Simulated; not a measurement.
# K2Se, a composed functional: a self-consistent calculation at fixed positions

Program: an electronic-structure code (development build), plane waves with its own PAW datasets. The cell matches entry 1011376 of the Crystallography Open Database, at 1.021 times its volume per atom.

## Input

Lengths are in Å, energies in eV and positions fractional. Keys for the starting density, mixing and convergence are left out.

```yaml
crystal:
  lattice:
    - [0.0, 3.864755, 3.864755]
    - [3.864755, 0.0, 3.864755]
    - [3.864755, 3.864755, 0.0]
  atoms:
    - { symbol: K, position: [0.25, 0.25, 0.25] }
    - { symbol: K, position: [0.75, 0.75, 0.75] }
    - { symbol: Se, position: [0.0, 0.0, 0.0] }
kpoints:
  mp_grid: { grid: [4, 4, 4], shift: [0.0, 0.0, 0.0] }
magnetization:
  spin_polarized: false
scf:
  occupations: { method: fermi_dirac, width: 0.0434 }
  lower_state_search: "off"
hamiltonian:
  pseudopotentials: { kind: paw }
  xc: { exchange: r2scan, correlation: pbe }
basis:
  ecutwfc: 500
```

## Result

- Free energy: -8566.7712 eV per cell, -2855.5904 eV per atom (its zero depends on the PAW datasets)
- Energy extrapolated to zero smearing: -8566.7712 eV per cell
- Valence electrons: 34
- k-points at the start of the run: 8
- Spin: not polarised

Electrons near each atom are the smooth valence density's integral over a sphere (radii in Å: K 1.40, Se 1.40). The spheres may overlap, only waves up to 11 Å⁻¹ are summed, and the values aren't ionic charges.

| Atom | Electrons |
|---|---|
| K 1 | 7.82 |
| K 2 | 7.82 |
| Se 3 | 15.06 |

Long-wave Fourier components of the smooth valence density, as its integral over the cell times exp(-iG·r), in electrons:

| h k l | d, Å | Re | Im |
|---|---|---|---|
| 0 0 1 | 4.463 | 13.6 | 0.00 |
| 0 1 0 | 4.463 | 13.6 | 0.00 |
| 1 0 0 | 4.463 | 13.6 | 0.00 |
| 1 1 1 | 4.463 | 13.6 | 0.00 |
| 0 1 1 | 3.865 | 0.50 | 0.00 |
| 1 0 1 | 3.865 | 0.50 | 0.00 |
| 1 1 0 | 3.865 | 0.50 | 0.00 |
| 0 1 -1 | 2.733 | 19.4 | 0.00 |
| 1 0 -1 | 2.733 | 19.4 | 0.00 |
| 1 1 2 | 2.733 | 19.4 | 0.00 |
| 1 -1 0 | 2.733 | 19.4 | 0.00 |
| 1 2 1 | 2.733 | 19.4 | 0.00 |
| 2 1 1 | 2.733 | 19.4 | 0.00 |
| 0 1 2 | 2.330 | 8.83 | 0.00 |

This state isn't known to be the ground state.
